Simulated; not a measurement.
# Zr3Re2B4, PBEsol: a self-consistent calculation at fixed positions

Program: an electronic-structure code (development build), plane waves with its own PAW datasets. The cell is a crystal's, with a point defect. It was generated, and needn't be a real material.

## Input

Lengths are in Å, energies in eV and positions fractional. Keys for the starting density, mixing and convergence are left out.

```yaml
crystal:
  lattice:
    - [6.045341, 0.029161, -0.047109]
    - [0.029161, 6.039031, -0.065656]
    - [-0.025471, -0.035499, 3.333985]
  atoms:
    - { symbol: Zr, position: [0.320841, 0.184281, 0.506856] }
    - { symbol: Zr, position: [0.820806, 0.331942, 0.480554] }
    - { symbol: Zr, position: [0.674226, 0.840806, 0.508851] }
    - { symbol: Re, position: [0.995751, 0.986422, 0.003062] }
    - { symbol: Re, position: [0.507604, 0.501636, 0.031041] }
    - { symbol: B, position: [0.385926, 0.897549, 0.966829] }
    - { symbol: B, position: [0.124387, 0.416494, 0.001899] }
    - { symbol: B, position: [0.598652, 0.119012, 0.972727] }
    - { symbol: B, position: [0.893067, 0.621187, 0.016129] }
kpoints:
  mp_grid: { grid: [3, 3, 5], shift: [0.5, 0.5, 0.5] }
magnetization:
  spin_polarized: false
scf:
  occupations: { method: fermi_dirac }
  lower_state_search: "off"
hamiltonian:
  pseudopotentials: { kind: paw }
  xc: pbesol
basis:
  ecutwfc: 420
```

## Result

- Free energy: -34471.3309 eV per cell, -3830.1479 eV per atom (its zero depends on the PAW datasets)
- Energy extrapolated to zero smearing: -34471.2456 eV per cell
- Valence electrons: 78
- k-points at the start of the run: 23
- Spin: not polarised

Electrons near each atom are the smooth valence density's integral over a sphere (radii in Å: Zr 1.40, Re 1.40, B 1.15). The spheres may overlap, only waves up to 11 Å⁻¹ are summed, and the values aren't ionic charges.

| Atom | Electrons |
|---|---|
| Zr 1 | 10.55 |
| Zr 2 | 10.51 |
| Zr 3 | 10.61 |
| Re 4 | 13.74 |
| Re 5 | 13.83 |
| B 6 | 2.90 |
| B 7 | 2.78 |
| B 8 | 3.16 |
| B 9 | 2.92 |

Long-wave Fourier components of the smooth valence density, as its integral over the cell times exp(-iG·r), in electrons:

| h k l | d, Å | Re | Im |
|---|---|---|---|
| 1 0 0 | 6.045 | -4.72 | 9.34 |
| 0 1 0 | 6.038 | 4.25 | -7.81 |
| 1 1 0 | 4.292 | 5.31 | -4.34 |
| 1 -1 0 | 4.252 | 18.2 | -1.22 |
| 0 0 1 | 3.333 | 4.39 | -1.66 |
| 2 0 0 | 3.022 | 6.33 | 4.03 |
| 0 2 0 | 3.019 | 7.95 | 7.13 |
| 0 1 -1 | 2.945 | -2.01 | 3.70 |
| 1 0 -1 | 2.938 | 1.90 | -4.91 |
| 1 0 1 | 2.900 | 3.46 | -4.25 |
| 0 1 1 | 2.892 | -3.10 | 8.67 |
| 2 1 0 | 2.713 | 7.01 | 2.76 |
| 1 2 0 | 2.711 | -7.67 | 1.55 |
| 2 -1 0 | 2.692 | -9.12 | -5.05 |

This state isn't known to be the ground state.
